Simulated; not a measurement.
# HCl, PBE: a self-consistent calculation at fixed positions

Program: an electronic-structure code (development build), plane waves with its own PAW datasets. The system is an isolated atom, molecule or cluster in a periodic box.

## Input

Lengths are in Å, energies in eV and positions fractional. Keys for the starting density, mixing and convergence are left out.

```yaml
crystal:
  lattice:
    - [8.937494, 0.0, 0.0]
    - [0.0, 9.243933, 0.0]
    - [0.0, 0.0, 9.021042]
  atoms:
    - { symbol: H, position: [0.479680942, 0.538631843, 0.545392082], spin: 1.0 }
    - { symbol: Cl, position: [0.520319058, 0.461368157, 0.454607918], spin: 0.0 }
kpoints:
  mp_grid: { grid: [1, 1, 1], shift: [0.0, 0.0, 0.0] }
magnetization:
  spin_polarized: true
scf:
  occupations: { method: fermi_dirac, width: 0.0392 }
hamiltonian:
  pseudopotentials: { kind: paw }
  xc: pbe
basis:
  ecutwfc: 420
total_charge: 1
```

## Result

- Free energy: -1085.4376 eV per cell, -542.7188 eV per atom (its zero depends on the PAW datasets)
- Energy extrapolated to zero smearing: -1085.4370 eV per cell
- Valence electrons: 7
- k-points at the start of the run: 1
- Spin: collinear
- Total spin moment of the cell: about 1.0 μB

Electrons near each atom are the smooth valence density's integral over a sphere (radii in Å: H 0.66, Cl 1.28). The spheres may overlap, only waves up to 11 Å⁻¹ are summed, and the values aren't ionic charges. The spin moments are the program's own, from other spheres that don't overlap.

| Atom | Electrons | Spin moment, μB |
|---|---|---|
| H 1 | 0.95 | 0.00 |
| Cl 2 | 5.97 | 0.13 |

Long-wave Fourier components of the smooth valence density, as its integral over the cell times exp(-iG·r), in electrons:

| h k l | d, Å | Re | Im |
|---|---|---|---|
| 0 1 0 | 9.244 | -6.40 | -1.24 |
| 0 0 1 | 9.021 | -6.29 | -1.44 |
| 1 0 0 | 8.938 | -6.47 | 0.65 |
| 0 1 1 | 6.456 | 5.36 | 2.40 |
| 0 1 -1 | 6.456 | 6.15 | -0.20 |
| 1 1 0 | 6.425 | 6.14 | 0.55 |
| 1 -1 0 | 6.425 | 5.70 | -1.71 |
| 1 0 1 | 6.349 | 5.96 | 0.73 |
| 1 0 -1 | 6.349 | 5.66 | -1.91 |
| 1 1 1 | 5.234 | -5.29 | -1.71 |
| 1 1 -1 | 5.234 | -5.75 | 0.76 |
| 1 -1 1 | 5.234 | -5.62 | 0.37 |
| 1 -1 -1 | 5.234 | -4.62 | 2.69 |
| 0 2 0 | 4.622 | 4.89 | 1.95 |

This state isn't known to be the ground state.
